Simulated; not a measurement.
# Ru2AlNb, a composed functional: a self-consistent calculation at fixed positions

Program: an electronic-structure code (development build), plane waves with its own PAW datasets. The cell matches entry 1523383 of the Crystallography Open Database, at 0.993 times its volume per atom.

## Input

Lengths are in Å, energies in eV and positions fractional. Keys for the starting density, mixing and convergence are left out.

```yaml
crystal:
  lattice:
    - [0.0, 3.060783, 3.060783]
    - [3.060783, 0.0, 3.060783]
    - [3.060783, 3.060783, 0.0]
  atoms:
    - { symbol: Ru, position: [0.25, 0.25, 0.25] }
    - { symbol: Ru, position: [0.75, 0.75, 0.75] }
    - { symbol: Al, position: [0.0, 0.0, 0.0] }
    - { symbol: Nb, position: [0.5, 0.5, 0.5] }
kpoints:
  mp_grid: { grid: [5, 5, 5], shift: [0.0, 0.0, 0.0] }
magnetization:
  spin_polarized: false
scf:
  occupations: { method: fermi_dirac }
  lower_state_search: "off"
hamiltonian:
  pseudopotentials: { kind: paw }
  xc: { exchange: { pbe: 0.62, b88: 0.38 }, correlation: pbe }
basis:
  ecutwfc: 420
```

## Result

- Free energy: -16868.8397 eV per cell, -4217.2099 eV per atom (its zero depends on the PAW datasets)
- Energy extrapolated to zero smearing: -16868.8329 eV per cell
- Valence electrons: 48
- k-points at the start of the run: 10
- Spin: not polarised

Electrons near each atom are the smooth valence density's integral over a sphere (radii in Å: Ru 1.40, Al 1.40, Nb 1.40). The spheres may overlap, only waves up to 11 Å⁻¹ are summed, and the values aren't ionic charges.

| Atom | Electrons |
|---|---|
| Ru 1 | 15.43 |
| Ru 2 | 15.43 |
| Al 3 | 2.57 |
| Nb 4 | 11.63 |

Long-wave Fourier components of the smooth valence density, as its integral over the cell times exp(-iG·r), in electrons:

| h k l | d, Å | Re | Im |
|---|---|---|---|
| 0 0 1 | 3.534 | -7.03 | 0.00 |
| 0 1 0 | 3.534 | -7.03 | 0.00 |
| 1 0 0 | 3.534 | -7.03 | 0.00 |
| 1 1 1 | 3.534 | -7.03 | 0.00 |
| 0 1 1 | 3.061 | -12.2 | 0.00 |
| 1 0 1 | 3.061 | -12.2 | 0.00 |
| 1 1 0 | 3.061 | -12.2 | 0.00 |
| 0 1 -1 | 2.164 | 17.2 | 0.00 |
| 1 0 -1 | 2.164 | 17.2 | 0.00 |
| 1 1 2 | 2.164 | 17.2 | 0.00 |
| 1 2 1 | 2.164 | 17.2 | 0.00 |
| 1 -1 0 | 2.164 | 17.2 | 0.00 |
| 2 1 1 | 2.164 | 17.2 | 0.00 |
| 0 1 2 | 1.846 | -3.27 | 0.00 |

This state isn't known to be the ground state.
